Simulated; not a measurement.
# Pt2Ba2, a composed functional: a self-consistent calculation at fixed positions

Program: an electronic-structure code (development build), plane waves with its own PAW datasets. The cell matches entry 4113101 of the Crystallography Open Database, at 0.989 times its volume per atom.

## Input

Lengths are in Å, energies in eV and positions fractional. Keys for the starting density, mixing and convergence are left out.

```yaml
crystal:
  lattice:
    - [2.519557, 4.364, 0.0]
    - [-2.519557, 4.364, 0.0]
    - [0.0, 0.0, 5.400829]
  atoms:
    - { symbol: Pt, position: [0.0, 0.0, 0.0] }
    - { symbol: Pt, position: [0.0, 0.0, 0.5] }
    - { symbol: Ba, position: [0.3333, 0.3334, 0.25] }
    - { symbol: Ba, position: [0.6666, 0.6667, 0.75] }
kpoints:
  mp_grid: { grid: [3, 3, 2], shift: [0, 0, 0] }
magnetization:
  spin_polarized: false
scf:
  occupations: { method: fermi_dirac }
hamiltonian:
  pseudopotentials: { kind: paw }
  xc:
    exchange: hjs_pbesol
    correlation: pbesol
    exx: { coeff: 0.197, omega: 0.161 }
basis:
  ecutwfc: 420
```

## Result

The hybrid ran on the mesh above. Its free energy and density were then corrected to a 4×4×4 mesh, by adding the change that a PBEsol run showed between the two meshes.

- Free energy: -36600.1793 eV per cell, -9150.0448 eV per atom (its zero depends on the PAW datasets)
- Valence electrons: 56
- k-points at the start of the run: 8
- Spin: not polarised

Electrons near each atom are the smooth valence density's integral over a sphere (radii in Å: Pt 1.40, Ba 1.40). The spheres may overlap, only waves up to 11 Å⁻¹ are summed, and the values aren't ionic charges.

| Atom | Electrons |
|---|---|
| Pt 1 | 17.05 |
| Pt 2 | 17.05 |
| Ba 3 | 7.40 |
| Ba 4 | 7.40 |

Long-wave Fourier components of the smooth valence density, as its integral over the cell times exp(-iG·r), in electrons:

| h k l | d, Å | Re | Im |
|---|---|---|---|
| 0 1 0 | 4.364 | 22.7 | 0.00 |
| 1 0 0 | 4.364 | 22.7 | 0.00 |
| 1 1 0 | 4.364 | 22.7 | 0.00 |
| 0 1 1 | 3.394 | -7.29 | 0.00 |
| 0 1 -1 | 3.394 | 7.29 | 0.00 |
| 1 0 1 | 3.394 | -7.29 | 0.00 |
| 1 0 -1 | 3.394 | 7.29 | 0.00 |
| 1 1 1 | 3.394 | 7.29 | 0.00 |
| 1 1 -1 | 3.394 | -7.29 | 0.00 |
| 0 0 2 | 2.700 | 13.9 | 0.00 |
| 1 -1 0 | 2.520 | 22.5 | 0.00 |
| 1 2 0 | 2.520 | 22.5 | 0.00 |
| 2 1 0 | 2.520 | 22.5 | 0.00 |
| 0 1 2 | 2.296 | 17.7 | 0.00 |

This state isn't known to be the ground state.
